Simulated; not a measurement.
# Ho2Ni10, PBE +U: a self-consistent calculation at fixed positions

Program: an electronic-structure code (development build), plane waves with its own PAW datasets. The cell matches entry 1537728 of the Crystallography Open Database, at 0.982 times its volume per atom.

## Input

Lengths are in Å, energies in eV and positions fractional. Keys for the starting density, mixing and convergence are left out.

```yaml
crystal:
  lattice:
    - [2.41894498, 4.18973994, 0.0]
    - [7.25683493, -4.18973994, 0.0]
    - [0.0, 0.0, 3.94227893]
  atoms:
    - { symbol: Ho, position: [0.0, 0.0, 0.0], spin: 4.0 }
    - { symbol: Ho, position: [0.5, 0.5, 0.0], spin: 4.0 }
    - { symbol: Ni, position: [0.0, 0.3333, 0.0], spin: 2.0 }
    - { symbol: Ni, position: [0.5, 0.8333, 0.0], spin: 2.0 }
    - { symbol: Ni, position: [0.49995, 0.16665, 0.0], spin: 2.0 }
    - { symbol: Ni, position: [0.99995, 0.66665, 0.0], spin: 2.0 }
    - { symbol: Ni, position: [0.25, 0.25, 0.5], spin: 2.0 }
    - { symbol: Ni, position: [0.75, 0.75, 0.5], spin: 2.0 }
    - { symbol: Ni, position: [0.0, 0.5, 0.5], spin: 2.0 }
    - { symbol: Ni, position: [0.5, 0.0, 0.5], spin: 2.0 }
    - { symbol: Ni, position: [0.25, 0.75, 0.5], spin: 2.0 }
    - { symbol: Ni, position: [0.75, 0.25, 0.5], spin: 2.0 }
kpoints:
  mp_grid: { grid: [4, 2, 5], shift: [0.5, 0.0, 0.0] }
magnetization:
  spin_polarized: true
scf:
  occupations: { method: gaussian, width: 0.0153 }
  lower_state_search: full
hamiltonian:
  pseudopotentials: { kind: paw }
  xc: pbe
  hubbard:
    projectors: all-electron-ortho-atomic
    sites: [{ species: Ho, l: f, u: 3.6, j: 0.55 }]
basis:
  ecutwfc: 420
```

## Result

- Free energy: -81039.9977 eV per cell, -6753.3331 eV per atom (its zero depends on the PAW datasets)
- Energy extrapolated to zero smearing: -81039.9973 eV per cell
- Valence electrons: 222
- k-points at the start of the run: 20 (the crystal's symmetry wasn't imposed)
- Spin: collinear

Electrons near each atom are the smooth valence density's integral over a sphere (radii in Å: Ho 1.40, Ni 1.38). The spheres may overlap, only waves up to 11 Å⁻¹ are summed, and the values aren't ionic charges. The spin moments are the program's own, from other spheres that don't overlap.

| Atom | Electrons | Spin moment, μB |
|---|---|---|
| Ho 1 | 18.83 | 4.03 |
| Ho 2 | 18.83 | 4.03 |
| Ni 3 | 17.96 | -0.28 |
| Ni 4 | 17.96 | -0.28 |
| Ni 5 | 17.96 | -0.28 |
| Ni 6 | 17.96 | -0.28 |
| Ni 7 | 17.97 | -0.38 |
| Ni 8 | 17.97 | -0.38 |
| Ni 9 | 17.97 | -0.36 |
| Ni 10 | 17.97 | -0.36 |
| Ni 11 | 17.97 | -0.38 |
| Ni 12 | 17.97 | -0.38 |

Long-wave Fourier components of the smooth valence density, as its integral over the cell times exp(-iG·r), in electrons:

| h k l | d, Å | Re | Im |
|---|---|---|---|
| 1 -1 0 | 4.190 | -29.4 | 0.00 |
| 1 1 0 | 4.190 | -29.5 | -0.01 |
| 0 2 0 | 4.190 | -29.4 | -0.01 |
| 0 0 1 | 3.942 | 1.32 | 0.00 |
| 1 -1 1 | 2.871 | 26.0 | 0.00 |
| 1 -1 -1 | 2.871 | 26.0 | 0.00 |
| 1 1 1 | 2.871 | 26.0 | -0.01 |
| 1 1 -1 | 2.871 | 26.0 | -0.01 |
| 0 2 1 | 2.871 | 25.9 | -0.01 |
| 0 2 -1 | 2.871 | 25.9 | -0.01 |
| 2 0 0 | 2.419 | 46.4 | 0.02 |
| 1 -3 0 | 2.419 | 46.4 | -0.02 |
| 1 3 0 | 2.419 | 46.4 | 0.03 |
| 2 -2 0 | 2.095 | 62.7 | 0.00 |

This state isn't known to be the ground state. An open f shell has many self-consistent states, and a run often ends in a higher one.
